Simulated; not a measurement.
# Ba2Tb2F12, r2SCAN: a self-consistent calculation at fixed positions

Program: an electronic-structure code (development build), plane waves with its own PAW datasets. The cell is disordered. It was generated, and needn't be a real material.

## Input

Lengths are in Å, energies in eV and positions fractional. Keys for the starting density, mixing and convergence are left out.

```yaml
crystal:
  lattice:
    - [5.781396, 0.709573, 0.170864]
    - [0.492305, 6.60873, -0.130965]
    - [0.328461, 0.042375, 6.874403]
  atoms:
    - { symbol: Ba, position: [0.545551, 0.772193, 0.450859] }
    - { symbol: Ba, position: [0.210136, 0.330714, 0.410397] }
    - { symbol: Tb, position: [0.614249, 0.529863, 0.955827] }
    - { symbol: Tb, position: [0.382816, 0.068951, 0.925891] }
    - { symbol: F, position: [0.791566, 0.856469, 0.76662] }
    - { symbol: F, position: [0.114274, 0.973157, 0.240696] }
    - { symbol: F, position: [0.002439, 0.292918, 0.786872] }
    - { symbol: F, position: [0.032353, 0.650356, 0.753753] }
    - { symbol: F, position: [0.764822, 0.363577, 0.605571] }
    - { symbol: F, position: [0.013327, 0.794095, 0.503925] }
    - { symbol: F, position: [0.201308, 0.740958, 0.107243] }
    - { symbol: F, position: [0.703771, 0.137964, 0.508943] }
    - { symbol: F, position: [0.158376, 0.4633, 0.926414] }
    - { symbol: F, position: [0.816182, 0.113969, 0.799279] }
    - { symbol: F, position: [0.078912, 0.934151, 0.710477] }
    - { symbol: F, position: [0.8769, 0.916288, 0.006768] }
kpoints:
  mp_grid: { grid: [3, 3, 3], shift: [0.5, 0.0, 0.5] }
magnetization:
  spin_polarized: false
scf:
  occupations: { method: fermi_dirac }
  lower_state_search: standard
hamiltonian:
  pseudopotentials: { kind: paw }
  xc: r2scan
basis:
  ecutwfc: 500
```

## Result

- Free energy: -41532.1575 eV per cell, -2595.7598 eV per atom (its zero depends on the PAW datasets)
- Energy extrapolated to zero smearing: -41531.8339 eV per cell
- Valence electrons: 142
- k-points at the start of the run: 14
- Spin: not polarised

Electrons near each atom are the smooth valence density's integral over a sphere (radii in Å: Ba 1.40, Tb 1.40, F 0.96). The spheres may overlap, only waves up to 11 Å⁻¹ are summed, and the values aren't ionic charges.

| Atom | Electrons |
|---|---|
| Ba 1 | 7.30 |
| Ba 2 | 7.27 |
| Tb 3 | 16.60 |
| Tb 4 | 16.59 |
| F 5 | 6.67 |
| F 6 | 6.65 |
| F 7 | 6.67 |
| F 8 | 6.61 |
| F 9 | 6.70 |
| F 10 | 6.64 |
| F 11 | 6.64 |
| F 12 | 6.66 |
| F 13 | 6.64 |
| F 14 | 6.63 |
| F 15 | 6.67 |
| F 16 | 6.62 |

Long-wave Fourier components of the smooth valence density, as its integral over the cell times exp(-iG·r), in electrons:

| h k l | d, Å | Re | Im |
|---|---|---|---|
| 0 0 1 | 6.859 | 19.4 | 34.9 |
| 0 1 0 | 6.500 | 13.4 | 5.59 |
| 1 0 0 | 5.697 | 15.5 | 3.60 |
| 0 1 -1 | 4.780 | -10.4 | 2.26 |
| 1 1 0 | 4.773 | 9.52 | 3.36 |
| 0 1 1 | 4.659 | 4.45 | 3.16 |
| 1 0 1 | 4.568 | -28.3 | 1.20 |
| 1 0 -1 | 4.218 | 6.94 | -19.7 |
| 1 1 1 | 4.011 | -7.87 | -11.8 |
| 1 -1 0 | 3.921 | 4.57 | -12.0 |
| 1 1 -1 | 3.831 | -1.11 | -1.32 |
| 1 -1 1 | 3.513 | 9.30 | -12.3 |
| 0 0 2 | 3.430 | 15.5 | 19.0 |
| 1 -1 -1 | 3.304 | 9.78 | -2.85 |

This state isn't known to be the ground state.
